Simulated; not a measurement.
# CdIn2Te4, a composed functional: a self-consistent calculation at fixed positions

Program: an electronic-structure code (development build), plane waves with its own PAW datasets. The cell is strained, with displaced atoms. It was generated, and needn't be a real material.

## Input

Lengths are in Å, energies in eV and positions fractional. Keys for the starting density, mixing and convergence are left out.

```yaml
crystal:
  lattice:
    - [0.020974, 6.174773, 0.031261]
    - [6.223913, 0.020974, 0.002595]
    - [3.119851, 3.066635, -6.228905]
  atoms:
    - { symbol: Cd, position: [0.994351, 0.002139, 0.988622] }
    - { symbol: In, position: [0.500511, 0.500836, 0.997492] }
    - { symbol: In, position: [0.734867, 0.257782, 0.507645] }
    - { symbol: Te, position: [0.371775, 0.397249, 0.73746] }
    - { symbol: Te, position: [0.602454, 0.09298, 0.271415] }
    - { symbol: Te, position: [0.887309, 0.871457, 0.739192] }
    - { symbol: Te, position: [0.128408, 0.635199, 0.257118] }
kpoints:
  mp_grid: { grid: [3, 3, 3], shift: [0.5, 0.5, 0.5] }
magnetization:
  spin_polarized: false
scf:
  occupations: { method: fermi_dirac, width: 0.0691 }
  lower_state_search: "off"
hamiltonian:
  pseudopotentials: { kind: paw }
  xc: { exchange: r2scan, correlation: pbe }
basis:
  ecutwfc: 500
```

## Result

- Free energy: -47471.7789 eV per cell, -6781.6827 eV per atom (its zero depends on the PAW datasets)
- Energy extrapolated to zero smearing: -47471.7789 eV per cell
- Valence electrons: 110
- k-points at the start of the run: 14
- Spin: not polarised

Electrons near each atom are the smooth valence density's integral over a sphere (radii in Å: Cd 1.40, In 1.40, Te 1.40). The spheres may overlap, only waves up to 11 Å⁻¹ are summed, and the values aren't ionic charges.

| Atom | Electrons |
|---|---|
| Cd 1 | 18.82 |
| In 2 | 11.47 |
| In 3 | 11.50 |
| Te 4 | 14.24 |
| Te 5 | 14.18 |
| Te 6 | 14.23 |
| Te 7 | 14.19 |

Long-wave Fourier components of the smooth valence density, as its integral over the cell times exp(-iG·r), in electrons:

| h k l | d, Å | Re | Im |
|---|---|---|---|
| 0 0 1 | 6.246 | 13.4 | 2.01 |
| 0 1 0 | 5.572 | 7.16 | -6.51 |
| 0 1 1 | 5.569 | 7.99 | 8.34 |
| 1 0 0 | 5.557 | 5.22 | 8.64 |
| 1 0 1 | 5.513 | 7.47 | -7.08 |
| 1 1 1 | 4.398 | 15.7 | 2.88 |
| 1 -1 0 | 4.369 | 16.0 | 0.35 |
| 1 1 0 | 3.609 | 31.5 | 43.4 |
| 1 -1 -1 | 3.591 | 32.9 | -41.9 |
| 1 1 2 | 3.583 | 32.2 | -40.8 |
| 1 -1 1 | 3.569 | 31.8 | 45.4 |
| 1 0 -1 | 3.468 | 8.91 | -10.7 |
| 0 1 -1 | 3.462 | 4.68 | 10.5 |
| 0 1 2 | 3.459 | 5.36 | -7.99 |

This state isn't known to be the ground state.
